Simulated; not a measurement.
# In3Ce, r2SCAN: a self-consistent calculation at fixed positions

Program: an electronic-structure code (development build), plane waves with its own PAW datasets. The cell is a known structure type with other elements put in, then strained and with its atoms displaced. It was generated, and needn't be a real material.

## Input

Lengths are in Å, energies in eV and positions fractional. Keys for the starting density, mixing and convergence are left out.

```yaml
crystal:
  lattice:
    - [4.569301, -0.093015, 0.14087]
    - [-0.093015, 4.624661, 0.111252]
    - [0.14087, 0.111252, 4.685352]
  atoms:
    - { symbol: In, position: [0.982675, 0.497122, 0.514924] }
    - { symbol: In, position: [0.50143, 0.010414, 0.493147] }
    - { symbol: In, position: [0.503056, 0.480039, 0.995189] }
    - { symbol: Ce, position: [0.010798, 0.989762, 0.006549] }
kpoints:
  mp_grid: { grid: [4, 4, 4], shift: [0.0, 0.0, 0.0] }
magnetization:
  spin_polarized: false
scf:
  occupations: { method: fermi_dirac, width: 0.0131 }
  lower_state_search: standard
hamiltonian:
  pseudopotentials: { kind: paw }
  xc: r2scan
basis:
  ecutwfc: 500
```

## Result

- Free energy: -23426.9772 eV per cell, -5856.7443 eV per atom (its zero depends on the PAW datasets)
- Energy extrapolated to zero smearing: -23426.9750 eV per cell
- Valence electrons: 51
- k-points at the start of the run: 36
- Spin: not polarised

Electrons near each atom are the smooth valence density's integral over a sphere (radii in Å: In 1.40, Ce 1.40). The spheres may overlap, only waves up to 11 Å⁻¹ are summed, and the values aren't ionic charges.

| Atom | Electrons |
|---|---|
| In 1 | 11.51 |
| In 2 | 11.52 |
| In 3 | 11.52 |
| Ce 4 | 9.37 |

Long-wave Fourier components of the smooth valence density, as its integral over the cell times exp(-iG·r), in electrons:

| h k l | d, Å | Re | Im |
|---|---|---|---|
| 0 0 1 | 4.675 | -2.27 | 0.49 |
| 0 1 0 | 4.618 | -2.29 | -1.60 |
| 1 0 0 | 4.560 | -2.44 | 0.84 |
| 1 0 1 | 3.371 | -3.00 | -0.52 |
| 0 1 1 | 3.370 | -2.89 | -1.62 |
| 1 -1 0 | 3.316 | -3.08 | -3.08 |
| 0 1 -1 | 3.206 | -3.08 | 1.52 |
| 1 1 0 | 3.178 | -3.06 | 0.41 |
| 1 0 -1 | 3.167 | -2.96 | -1.75 |
| 1 1 1 | 2.728 | 24.3 | 0.79 |
| 1 -1 1 | 2.717 | 24.2 | -0.75 |
| 1 -1 -1 | 2.692 | 23.8 | -0.17 |
| 1 1 -1 | 2.538 | 22.1 | 1.26 |
| 0 0 2 | 2.337 | 19.9 | -0.43 |

This state isn't known to be the ground state.
